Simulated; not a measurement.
# I4Tl2Ag2, PBE: a self-consistent calculation at fixed positions

Program: an electronic-structure code (development build), plane waves with its own PAW datasets. The cell is strained, with displaced atoms. It was generated, and needn't be a real material.

## Input

Lengths are in Å, energies in eV and positions fractional. Keys for the starting density, mixing and convergence are left out.

```yaml
crystal:
  lattice:
    - [-4.188536, 4.096035, 3.785896]
    - [4.22058, -4.13149, 3.859387]
    - [4.275602, 4.218557, -3.824499]
  atoms:
    - { symbol: I, position: [0.684345, 0.178609, 0.868831] }
    - { symbol: I, position: [0.177405, 0.309509, 0.494833] }
    - { symbol: I, position: [0.336838, 0.833721, 0.143277] }
    - { symbol: I, position: [0.821948, 0.686649, 0.507846] }
    - { symbol: Tl, position: [0.243781, 0.272563, 0.004025] }
    - { symbol: Tl, position: [0.760386, 0.760656, 0.022762] }
    - { symbol: Ag, position: [0.251879, 0.735304, 0.509916] }
    - { symbol: Ag, position: [0.774531, 0.265729, 0.503912] }
kpoints:
  mp_grid: { grid: [3, 3, 3], shift: [0.5, 0.0, 0.0] }
magnetization:
  spin_polarized: false
scf:
  occupations: { method: fermi_dirac }
  lower_state_search: "off"
hamiltonian:
  pseudopotentials: { kind: paw }
  xc: pbe
basis:
  ecutwfc: 420
```

## Result

- Free energy: -68124.4628 eV per cell, -8515.5578 eV per atom (its zero depends on the PAW datasets)
- Energy extrapolated to zero smearing: -68124.4628 eV per cell
- Valence electrons: 132
- k-points at the start of the run: 14
- Spin: not polarised

Electrons near each atom are the smooth valence density's integral over a sphere (radii in Å: I 1.40, Tl 1.40, Ag 1.40). The spheres may overlap, only waves up to 11 Å⁻¹ are summed, and the values aren't ionic charges.

| Atom | Electrons |
|---|---|
| I 1 | 15.07 |
| I 2 | 15.11 |
| I 3 | 15.07 |
| I 4 | 15.09 |
| Tl 5 | 11.12 |
| Tl 6 | 11.12 |
| Ag 7 | 17.93 |
| Ag 8 | 17.97 |

Long-wave Fourier components of the smooth valence density, as its integral over the cell times exp(-iG·r), in electrons:

| h k l | d, Å | Re | Im |
|---|---|---|---|
| 0 0 1 | 6.004 | -22.7 | -0.81 |
| 1 -1 0 | 5.881 | -22.2 | 5.23 |
| 0 1 0 | 5.707 | -1.33 | -0.55 |
| 1 0 -1 | 5.659 | -3.95 | -0.34 |
| 0 1 -1 | 5.654 | 3.17 | 0.43 |
| 1 0 0 | 5.601 | 2.83 | 0.72 |
| 1 -1 -1 | 4.247 | 14.1 | 1.93 |
| 1 -1 1 | 4.157 | 15.1 | -2.19 |
| 1 1 -1 | 3.822 | 2.58 | 0.72 |
| 0 1 1 | 3.418 | 31.8 | -1.80 |
| 1 0 -2 | 3.409 | 31.3 | 0.20 |
| 0 1 -2 | 3.384 | -37.0 | -1.53 |
| 1 -2 0 | 3.383 | -30.2 | -0.27 |
| 1 0 1 | 3.371 | -31.7 | 2.34 |

This state isn't known to be the ground state.
